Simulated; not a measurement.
# Ni2Cu2Ge2S4, r2SCAN +U: a self-consistent calculation at fixed positions

Program: an electronic-structure code (development build), plane waves with its own PAW datasets. The cell is a known structure type with other elements put in, at an estimated volume. It was generated, and needn't be a real material.

## Input

Lengths are in Å, energies in eV and positions fractional. Keys for the starting density, mixing and convergence are left out.

```yaml
crystal:
  lattice:
    - [-5.629746, 0.0, 0.0]
    - [0.0, 0.0, 3.61335]
    - [0.0, 7.636521, 1.806675]
  atoms:
    - { symbol: Ni, position: [0.75, 0.873, 0.36] }
    - { symbol: Ni, position: [0.25, 0.233, 0.64] }
    - { symbol: Cu, position: [0.751, 0.598, 0.908] }
    - { symbol: Cu, position: [0.251, 0.506, 0.092] }
    - { symbol: Ge, position: [0.133, 0.822, 0.46] }
    - { symbol: Ge, position: [0.633, 0.282, 0.54] }
    - { symbol: S, position: [0.35, 0.634, 0.832] }
    - { symbol: S, position: [0.85, 0.466, 0.168] }
    - { symbol: S, position: [0.35, 0.934, 0.232] }
    - { symbol: S, position: [0.85, 0.166, 0.768] }
kpoints:
  mp_grid: { grid: [3, 5, 3], shift: [0.5, 0.5, 0.0] }
magnetization:
  spin_polarized: false
scf:
  occupations: { method: fermi_dirac }
  lower_state_search: "off"
hamiltonian:
  pseudopotentials: { kind: paw }
  xc: r2scan
  hubbard:
    projectors: all-electron-ortho-atomic
    sites:
      - { species: Cu, l: d, u_eff: 1.27 }
      - { species: Ni, l: d, u_eff: 2.27 }
basis:
  ecutwfc: 500
```

## Result

- Free energy: -37181.6116 eV per cell, -3718.1612 eV per atom (its zero depends on the PAW datasets)
- Energy extrapolated to zero smearing: -37181.5337 eV per cell
- Valence electrons: 126
- k-points at the start of the run: 23
- Spin: not polarised

Electrons near each atom are the smooth valence density's integral over a sphere (radii in Å: Ni 1.38, Cu 1.40, Ge 1.40, S 1.32). The spheres may overlap, only waves up to 11 Å⁻¹ are summed, and the values aren't ionic charges.

| Atom | Electrons |
|---|---|
| Ni 1 | 17.91 |
| Ni 2 | 17.91 |
| Cu 3 | 19.24 |
| Cu 4 | 19.24 |
| Ge 5 | 13.26 |
| Ge 6 | 13.26 |
| S 7 | 5.53 |
| S 8 | 5.53 |
| S 9 | 5.67 |
| S 10 | 5.67 |

Eigenvalues of the Hubbard occupation matrices (for one spin):

- Ni 1 3d: 0.75 0.76 0.96 0.97 0.97
- Ni 2 3d: 0.75 0.76 0.96 0.97 0.97
- Cu 3 3d: 0.94 0.95 0.96 0.98 0.99
- Cu 4 3d: 0.94 0.95 0.96 0.98 0.99

Long-wave Fourier components of the smooth valence density, as its integral over the cell times exp(-iG·r), in electrons:

| h k l | d, Å | Re | Im |
|---|---|---|---|
| 0 0 1 | 7.636 | -10.3 | 0.00 |
| 1 0 1 | 4.532 | 0.97 | -3.17 |
| 1 0 -1 | 4.532 | -0.97 | 3.17 |
| 0 0 2 | 3.818 | 15.7 | 0.00 |
| 0 1 0 | 3.516 | -14.7 | 4.89 |
| 0 1 1 | 3.516 | -14.7 | 4.89 |
| 1 0 2 | 3.160 | -44.7 | 4.48 |
| 1 0 -2 | 3.160 | 44.7 | -4.48 |
| 1 1 0 | 2.982 | -10.1 | 13.5 |
| 1 1 1 | 2.982 | 10.1 | -13.5 |
| 1 -1 0 | 2.982 | 16.2 | -4.15 |
| 1 -1 -1 | 2.982 | -16.2 | 4.15 |
| 0 1 2 | 2.947 | -51.8 | 17.7 |
| 0 1 -1 | 2.947 | -51.8 | 17.7 |

This state isn't known to be the ground state.
